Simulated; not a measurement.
# OsF6K, PBE with on-site exact exchange: a self-consistent calculation at fixed positions

Program: an electronic-structure code (development build), plane waves with its own PAW datasets. The cell is strained, with displaced atoms. It was generated, and needn't be a real material.

## Input

Lengths are in Å, energies in eV and positions fractional. Keys for the starting density, mixing and convergence are left out.

```yaml
crystal:
  lattice:
    - [5.16059, -0.064224, -0.030867]
    - [-0.708727, 5.052251, -0.008795]
    - [-0.666215, -0.725009, 4.990638]
  atoms:
    - { symbol: Os, position: [0.021264, 0.985217, 0.01501] }
    - { symbol: F, position: [0.722596, 0.838054, 0.109962] }
    - { symbol: F, position: [0.110409, 0.691028, 0.803165] }
    - { symbol: F, position: [0.765522, 0.071925, 0.725014] }
    - { symbol: F, position: [0.237804, 0.193407, 0.825183] }
    - { symbol: F, position: [0.882598, 0.308966, 0.218665] }
    - { symbol: F, position: [0.195985, 0.891948, 0.264461] }
    - { symbol: K, position: [0.482032, 0.461685, 0.481502] }
kpoints:
  mp_grid: { grid: [4, 4, 4], shift: [0.5, 0.0, 0.0] }
magnetization:
  spin_polarized: true
scf:
  occupations: { method: fermi_dirac }
hamiltonian:
  pseudopotentials: { kind: paw }
  xc: pbe
  hubbard:
    projectors: all-electron-ortho-atomic
    sites: [{ species: Os, l: d, exx: { coeff: 0.21 } }]
basis:
  ecutwfc: 420
```

## Result

- Free energy: -17765.4205 eV per cell, -2220.6776 eV per atom (its zero depends on the PAW datasets)
- Energy extrapolated to zero smearing: -17765.4199 eV per cell
- Valence electrons: 67
- k-points at the start of the run: 32
- Spin: collinear
- Total spin moment of the cell: about 3.0 μB

Electrons near each atom are the smooth valence density's integral over a sphere (radii in Å: Os 1.40, F 0.96, K 1.40). The spheres may overlap, only waves up to 11 Å⁻¹ are summed, and the values aren't ionic charges. The spin moments are the program's own, from other spheres that don't overlap.

| Atom | Electrons | Spin moment, μB |
|---|---|---|
| Os 1 | 16.55 | 1.00 |
| F 2 | 6.83 | 0.13 |
| F 3 | 6.73 | 0.08 |
| F 4 | 6.72 | 0.07 |
| F 5 | 6.75 | 0.12 |
| F 6 | 6.66 | 0.03 |
| F 7 | 7.02 | 0.19 |
| K 8 | 7.79 | 0.00 |

Eigenvalues of the Hubbard occupation matrices (spin up; spin down):

- Os 1 5d: 0.40 0.40 0.97 0.98 0.98; 0.27 0.28 0.30 0.36 0.37

Long-wave Fourier components of the smooth valence density, as the integral over the cell of the density times exp(-iG·r), in electrons:

| h k l | d, Å | Re | Im |
|---|---|---|---|
| 1 0 0 | 5.038 | 17.3 | -1.76 |
| 0 1 0 | 4.987 | 17.3 | -0.01 |
| 0 0 1 | 4.985 | 15.0 | -0.46 |
| 1 -1 0 | 3.893 | 11.9 | -0.95 |
| 1 0 -1 | 3.859 | 13.0 | 0.86 |
| 0 1 -1 | 3.820 | 13.5 | 4.13 |
| 1 0 1 | 3.295 | 20.9 | -0.41 |
| 0 1 1 | 3.290 | 19.1 | 4.67 |
| 1 1 0 | 3.276 | 15.7 | 3.21 |
| 1 -1 -1 | 3.076 | 9.03 | -0.90 |
| 1 -1 1 | 3.060 | 5.14 | 0.89 |
| 1 1 -1 | 3.029 | 11.9 | 3.31 |
| 2 0 0 | 2.519 | -5.61 | -5.44 |
| 1 1 1 | 2.517 | -14.6 | -5.14 |

This state isn't known to be the ground state.
